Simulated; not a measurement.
# Ru2As4H2, HSE06: a self-consistent calculation at fixed positions

Program: an electronic-structure code (development build), plane waves with its own PAW datasets. The cell is a known structure type with other elements put in, then strained and with its atoms displaced. It was generated, and needn't be a real material.

## Input

Lengths are in Å, energies in eV and positions fractional. Keys for the starting density, mixing and convergence are left out.

```yaml
crystal:
  lattice:
    - [1.792182, 3.128987, 0.037967]
    - [-1.775359, 3.119275, 0.001468]
    - [0.112565, 0.070218, 11.118711]
  atoms:
    - { symbol: Ru, position: [0.999554, 0.000574, 0.002429] }
    - { symbol: Ru, position: [0.9973, 0.986638, 0.504961] }
    - { symbol: As, position: [0.318844, 0.337892, 0.103944] }
    - { symbol: As, position: [0.660352, 0.662841, 0.607608] }
    - { symbol: As, position: [0.319072, 0.31891, 0.392486] }
    - { symbol: As, position: [0.658866, 0.656827, 0.896074] }
    - { symbol: H, position: [0.340596, 0.331598, 0.250946] }
    - { symbol: H, position: [0.671655, 0.661485, 0.752066] }
kpoints:
  mp_grid: { grid: [4, 4, 1], shift: [0, 0, 0] }
magnetization:
  spin_polarized: false
scf:
  occupations: { method: fermi_dirac }
hamiltonian:
  pseudopotentials: { kind: paw }
  xc: hse06
basis:
  ecutwfc: 420
```

## Result

The hybrid ran on the mesh above. Its free energy and density were then corrected to a 6×6×2 mesh, by adding the change that a PBE run showed between the two meshes.

- Free energy: -31219.7331 eV per cell, -3902.4666 eV per atom (its zero depends on the PAW datasets)
- Valence electrons: 94
- k-points at the start of the run: 10
- Spin: not polarised

Electrons near each atom are the smooth valence density's integral over a sphere (radii in Å: Ru 1.40, As 1.40, H 0.66). The spheres may overlap, only waves up to 11 Å⁻¹ are summed, and the values aren't ionic charges.

| Atom | Electrons |
|---|---|
| Ru 1 | 15.84 |
| Ru 2 | 15.76 |
| As 3 | 14.52 |
| As 4 | 14.52 |
| As 5 | 14.42 |
| As 6 | 14.49 |
| H 7 | 0.77 |
| H 8 | 0.77 |

Long-wave Fourier components of the smooth valence density, as its integral over the cell times exp(-iG·r), in electrons:

| h k l | d, Å | Re | Im |
|---|---|---|---|
| 0 0 1 | 11.116 | 0.42 | 0.25 |
| 0 0 2 | 5.558 | 38.2 | -1.25 |
| 0 0 3 | 3.705 | 1.43 | 0.54 |
| 1 1 0 | 3.124 | -1.44 | -1.22 |
| 1 0 0 | 3.105 | -0.12 | -1.11 |
| 0 1 0 | 3.091 | -1.21 | 0.06 |
| 1 1 1 | 3.017 | 23.2 | 1.70 |
| 1 0 1 | 3.009 | -22.9 | -1.43 |
| 1 1 -1 | 2.998 | -21.1 | -2.94 |
| 0 1 -1 | 2.987 | 21.1 | 0.10 |
| 1 0 -1 | 2.972 | 22.4 | 1.05 |
| 0 1 1 | 2.969 | -23.4 | -1.23 |
| 0 0 4 | 2.779 | -14.6 | -1.70 |
| 1 0 2 | 2.739 | 14.2 | -1.08 |

This state isn't known to be the ground state.
